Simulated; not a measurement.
# Mg2Pd2, PBEsol: a self-consistent calculation at fixed positions

Program: an electronic-structure code (development build), plane waves with its own PAW datasets. The cell is strained, with displaced atoms. It was generated, and needn't be a real material.

## Input

Lengths are in Å, energies in eV and positions fractional. Keys for the starting density, mixing and convergence are left out.

```yaml
crystal:
  lattice:
    - [6.260434, 0.003278, -0.018703]
    - [0.001639, 3.102503, 0.002238]
    - [-0.009352, 0.002238, 3.147246]
  atoms:
    - { symbol: Mg, position: [0.976549, 0.926056, 0.976828] }
    - { symbol: Mg, position: [0.488535, 0.050959, 0.053717] }
    - { symbol: Pd, position: [0.277522, 0.508841, 0.499905] }
    - { symbol: Pd, position: [0.782428, 0.451547, 0.565387] }
kpoints:
  mp_grid: { grid: [3, 6, 6], shift: [0.0, 0.0, 0.5] }
magnetization:
  spin_polarized: false
scf:
  occupations: { method: fermi_dirac, width: 0.0335 }
  lower_state_search: "off"
hamiltonian:
  pseudopotentials: { kind: paw }
  xc: pbesol
basis:
  ecutwfc: 420
```

## Result

- Free energy: -17639.2907 eV per cell, -4409.8227 eV per atom (its zero depends on the PAW datasets)
- Energy extrapolated to zero smearing: -17639.2876 eV per cell
- Valence electrons: 56
- k-points at the start of the run: 54
- Spin: not polarised

Electrons near each atom are the smooth valence density's integral over a sphere (radii in Å: Mg 1.40, Pd 1.40). The spheres may overlap, only waves up to 11 Å⁻¹ are summed, and the values aren't ionic charges.

| Atom | Electrons |
|---|---|
| Mg 1 | 9.51 |
| Mg 2 | 9.39 |
| Pd 3 | 17.37 |
| Pd 4 | 17.45 |

Long-wave Fourier components of the smooth valence density, as its integral over the cell times exp(-iG·r), in electrons:

| h k l | d, Å | Re | Im |
|---|---|---|---|
| 1 0 0 | 6.260 | 0.42 | 0.58 |
| 0 0 1 | 3.147 | -9.15 | 3.50 |
| 2 0 0 | 3.130 | -8.25 | 12.1 |
| 0 1 0 | 3.103 | -10.1 | -1.97 |
| 1 0 -1 | 2.819 | 4.80 | -2.69 |
| 1 0 1 | 2.805 | -4.55 | 5.68 |
| 1 1 0 | 2.781 | 2.53 | 5.41 |
| 1 -1 0 | 2.779 | -3.84 | -3.46 |
| 2 0 -1 | 2.226 | 28.1 | 0.86 |
| 2 0 1 | 2.213 | 25.2 | -7.65 |
| 0 1 1 | 2.211 | 26.7 | -1.60 |
| 0 1 -1 | 2.208 | 26.7 | 7.09 |
| 2 1 0 | 2.205 | 26.6 | -1.06 |
| 2 -1 0 | 2.202 | 25.9 | -6.24 |

This state isn't known to be the ground state.
